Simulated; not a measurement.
# Sr2Mg2F8, r2SCAN: a self-consistent calculation at fixed positions

Program: an electronic-structure code (development build), plane waves with its own PAW datasets. The cell is strained, with displaced atoms. It was generated, and needn't be a real material.

## Input

Lengths are in Å, energies in eV and positions fractional. Keys for the starting density, mixing and convergence are left out.

```yaml
crystal:
  lattice:
    - [3.983287, 0.044792, 0.099134]
    - [1.909227, -7.378795, -0.143487]
    - [-0.141966, -0.150254, -5.756147]
  atoms:
    - { symbol: Sr, position: [0.295812, 0.322175, 0.946312] }
    - { symbol: Sr, position: [0.684919, 0.643993, 0.460737] }
    - { symbol: Mg, position: [0.910387, 0.157733, 0.416808] }
    - { symbol: Mg, position: [0.06484, 0.851019, 0.913656] }
    - { symbol: F, position: [0.84371, 0.340267, 0.645491] }
    - { symbol: F, position: [0.195423, 0.686995, 0.192513] }
    - { symbol: F, position: [0.049903, 0.943095, 0.574137] }
    - { symbol: F, position: [0.009092, 0.050121, 0.065109] }
    - { symbol: F, position: [0.772999, 0.384753, 0.227697] }
    - { symbol: F, position: [0.219076, 0.586225, 0.711015] }
    - { symbol: F, position: [0.383759, 0.193854, 0.377139] }
    - { symbol: F, position: [0.549297, 0.853045, 0.873497] }
kpoints:
  mp_grid: { grid: [5, 3, 3], shift: [0.5, 0.0, 0.5] }
magnetization:
  spin_polarized: false
scf:
  occupations: { method: cold, width: 0.0323 }
  lower_state_search: "off"
hamiltonian:
  pseudopotentials: { kind: paw }
  xc: r2scan
basis:
  ecutwfc: 500
```

## Result

- Free energy: -17464.7319 eV per cell, -1455.3943 eV per atom (its zero depends on the PAW datasets)
- Energy extrapolated to zero smearing: -17464.7319 eV per cell
- Valence electrons: 96
- k-points at the start of the run: 23
- Spin: not polarised

Electrons near each atom are the smooth valence density's integral over a sphere (radii in Å: Sr 1.40, Mg 1.40, F 0.96). The spheres may overlap, only waves up to 11 Å⁻¹ are summed, and the values aren't ionic charges.

| Atom | Electrons |
|---|---|
| Sr 1 | 7.99 |
| Sr 2 | 8.02 |
| Mg 3 | 10.17 |
| Mg 4 | 10.16 |
| F 5 | 6.79 |
| F 6 | 6.76 |
| F 7 | 6.80 |
| F 8 | 6.81 |
| F 9 | 6.79 |
| F 10 | 6.77 |
| F 11 | 6.78 |
| F 12 | 6.77 |

Long-wave Fourier components of the smooth valence density, as its integral over the cell times exp(-iG·r), in electrons:

| h k l | d, Å | Re | Im |
|---|---|---|---|
| 0 1 0 | 7.392 | 3.65 | -2.35 |
| 0 0 1 | 5.745 | -2.68 | 0.11 |
| 0 1 1 | 4.654 | -6.06 | 9.72 |
| 0 1 -1 | 4.428 | 15.6 | 8.16 |
| 1 0 0 | 3.862 | 18.8 | -4.36 |
| 1 1 0 | 3.823 | 20.5 | -4.05 |
| 0 2 0 | 3.696 | -10.2 | 3.44 |
| 1 0 -1 | 3.299 | -6.05 | -13.2 |
| 1 1 -1 | 3.233 | 3.20 | 12.9 |
| 0 2 1 | 3.184 | -15.5 | 23.0 |
| 1 1 1 | 3.135 | -5.71 | 5.81 |
| 1 -1 0 | 3.127 | 1.94 | -1.28 |
| 1 0 1 | 3.119 | 4.14 | -11.3 |
| 1 2 0 | 3.065 | 0.61 | 2.35 |

This state isn't known to be the ground state.
